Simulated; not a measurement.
# H4Br12, a composed functional: a self-consistent calculation at fixed positions

Program: an electronic-structure code (development build), plane waves with its own PAW datasets. The cell is a known structure type with other elements put in, then strained and with its atoms displaced. It was generated, and needn't be a real material.

## Input

Lengths are in Å, energies in eV and positions fractional. Keys for the starting density, mixing and convergence are left out.

```yaml
crystal:
  lattice:
    - [6.183334, 0.011324, 0.008213]
    - [0.019618, 10.783917, -0.028743]
    - [0.007557, -0.015267, 5.71551]
  atoms:
    - { symbol: H, position: [0.269879, 0.244699, 0.982813] }
    - { symbol: H, position: [0.72531, 0.760121, 0.513394] }
    - { symbol: H, position: [0.262122, 0.251558, 0.475834] }
    - { symbol: H, position: [0.741601, 0.751491, 0.970431] }
    - { symbol: Br, position: [0.380732, 0.395258, 0.764253] }
    - { symbol: Br, position: [0.592706, 0.588172, 0.244141] }
    - { symbol: Br, position: [0.413515, 0.095749, 0.740469] }
    - { symbol: Br, position: [0.579539, 0.915041, 0.225238] }
    - { symbol: Br, position: [0.101202, 0.401478, 0.219166] }
    - { symbol: Br, position: [0.906505, 0.587106, 0.742419] }
    - { symbol: Br, position: [0.079327, 0.088058, 0.238335] }
    - { symbol: Br, position: [0.919155, 0.907725, 0.734824] }
    - { symbol: Br, position: [0.583032, 0.244994, 0.227925] }
    - { symbol: Br, position: [0.448203, 0.752376, 0.764176] }
    - { symbol: Br, position: [0.964199, 0.243738, 0.728309] }
    - { symbol: Br, position: [0.042799, 0.746497, 0.23879] }
kpoints:
  mp_grid: { grid: [3, 2, 3], shift: [0.5, 0.5, 0.5] }
magnetization:
  spin_polarized: false
scf:
  occupations: { method: fermi_dirac }
  lower_state_search: "off"
hamiltonian:
  pseudopotentials: { kind: paw }
  xc: { exchange: { rpbe: 0.67, pbe: 0.33 }, correlation: pbe }
basis:
  ecutwfc: 420
```

## Result

- Free energy: -33499.7521 eV per cell, -2093.7345 eV per atom (its zero depends on the PAW datasets)
- Energy extrapolated to zero smearing: -33499.3281 eV per cell
- Valence electrons: 88
- k-points at the start of the run: 9
- Spin: not polarised

Electrons near each atom are the smooth valence density's integral over a sphere (radii in Å: H 0.66, Br 1.40). The spheres may overlap, only waves up to 11 Å⁻¹ are summed, and the values aren't ionic charges.

| Atom | Electrons |
|---|---|
| H 1 | 0.39 |
| H 2 | 0.37 |
| H 3 | 0.37 |
| H 4 | 0.38 |
| Br 5 | 5.83 |
| Br 6 | 5.80 |
| Br 7 | 5.81 |
| Br 8 | 5.80 |
| Br 9 | 5.81 |
| Br 10 | 5.81 |
| Br 11 | 5.80 |
| Br 12 | 5.81 |
| Br 13 | 5.81 |
| Br 14 | 5.83 |
| Br 15 | 5.81 |
| Br 16 | 5.80 |

Long-wave Fourier components of the smooth valence density, as its integral over the cell times exp(-iG·r), in electrons:

| h k l | d, Å | Re | Im |
|---|---|---|---|
| 0 1 0 | 10.784 | 0.92 | -1.16 |
| 1 0 0 | 6.183 | 0.86 | -0.31 |
| 0 0 1 | 5.715 | 2.73 | 0.23 |
| 0 2 0 | 5.392 | -7.33 | -0.27 |
| 1 1 0 | 5.373 | -9.22 | 0.20 |
| 1 -1 0 | 5.356 | 8.28 | 0.81 |
| 0 1 -1 | 5.061 | -0.74 | -0.05 |
| 0 1 1 | 5.039 | -0.81 | 0.09 |
| 1 0 1 | 4.203 | 0.21 | -0.36 |
| 1 0 -1 | 4.191 | -3.22 | -1.06 |
| 1 2 0 | 4.071 | 2.06 | 0.17 |
| 1 -2 0 | 4.056 | -1.65 | 0.06 |
| 0 2 -1 | 3.933 | 0.29 | 2.21 |
| 1 -1 1 | 3.918 | -0.78 | 1.82 |

This state isn't known to be the ground state.
